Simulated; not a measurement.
# RePtS6Sr2, r2SCAN: a self-consistent calculation at fixed positions

Program: an electronic-structure code (development build), plane waves with its own PAW datasets. The cell is a known structure type with other elements put in, at an estimated volume. It was generated, and needn't be a real material.

## Input

Lengths are in Å, energies in eV and positions fractional. Keys for the starting density, mixing and convergence are left out.

```yaml
crystal:
  lattice:
    - [0.0, 6.45132468, 0.0]
    - [6.45132468, 0.0, 0.0]
    - [3.22566184, 3.22566184, -4.60586974]
  atoms:
    - { symbol: Re, position: [0.5, 0.5, 0.0] }
    - { symbol: Pt, position: [0.0, 0.0, 0.0] }
    - { symbol: S, position: [0.2277, 0.2861, 0.0] }
    - { symbol: S, position: [0.2861, 0.7723, 0.0] }
    - { symbol: S, position: [0.7723, 0.7139, 0.0] }
    - { symbol: S, position: [0.7139, 0.2277, 0.0] }
    - { symbol: S, position: [0.2571, 0.2571, 0.4858] }
    - { symbol: S, position: [0.7429, 0.7429, 0.5142] }
    - { symbol: Sr, position: [0.75, 0.25, 0.5] }
    - { symbol: Sr, position: [0.25, 0.75, 0.5] }
kpoints:
  mp_grid: { grid: [4, 4, 4], shift: [0.0, 0.0, 0.0] }
magnetization:
  spin_polarized: false
scf:
  occupations: { method: fermi_dirac, width: 0.033 }
  lower_state_search: "off"
hamiltonian:
  pseudopotentials: { kind: paw }
  xc: r2scan
basis:
  ecutwfc: 500
```

## Result

- Free energy: -35969.8146 eV per cell, -3596.9815 eV per atom (its zero depends on the PAW datasets)
- Energy extrapolated to zero smearing: -35969.7979 eV per cell
- Valence electrons: 89
- k-points at the start of the run: 14
- Spin: not polarised

Electrons near each atom are the smooth valence density's integral over a sphere (radii in Å: Re 1.40, Pt 1.40, S 1.32, Sr 1.40). The spheres may overlap, only waves up to 11 Å⁻¹ are summed, and the values aren't ionic charges.

| Atom | Electrons |
|---|---|
| Re 1 | 14.39 |
| Pt 2 | 17.31 |
| S 3 | 5.67 |
| S 4 | 5.67 |
| S 5 | 5.67 |
| S 6 | 5.67 |
| S 7 | 5.65 |
| S 8 | 5.65 |
| Sr 9 | 7.99 |
| Sr 10 | 7.99 |

Long-wave Fourier components of the smooth valence density, as its integral over the cell times exp(-iG·r), in electrons:

| h k l | d, Å | Re | Im |
|---|---|---|---|
| 0 1 0 | 5.284 | 1.76 | 0.00 |
| 0 1 1 | 5.284 | 1.76 | 0.00 |
| 1 0 0 | 5.284 | 1.76 | 0.00 |
| 1 0 1 | 5.284 | 1.76 | 0.00 |
| 0 0 1 | 4.606 | 20.6 | 0.00 |
| 1 1 1 | 4.562 | 19.9 | 0.00 |
| 1 -1 0 | 4.562 | 19.9 | 0.00 |
| 1 1 2 | 3.241 | 23.9 | 0.00 |
| 1 -1 1 | 3.241 | 23.9 | 0.00 |
| 1 -1 -1 | 3.241 | 23.9 | 0.00 |
| 1 1 0 | 3.241 | 23.9 | 0.00 |
| 0 2 1 | 3.226 | 25.1 | 0.00 |
| 2 0 1 | 3.226 | 25.1 | 0.00 |
| 0 1 2 | 2.773 | 2.77 | 0.00 |

This state isn't known to be the ground state.
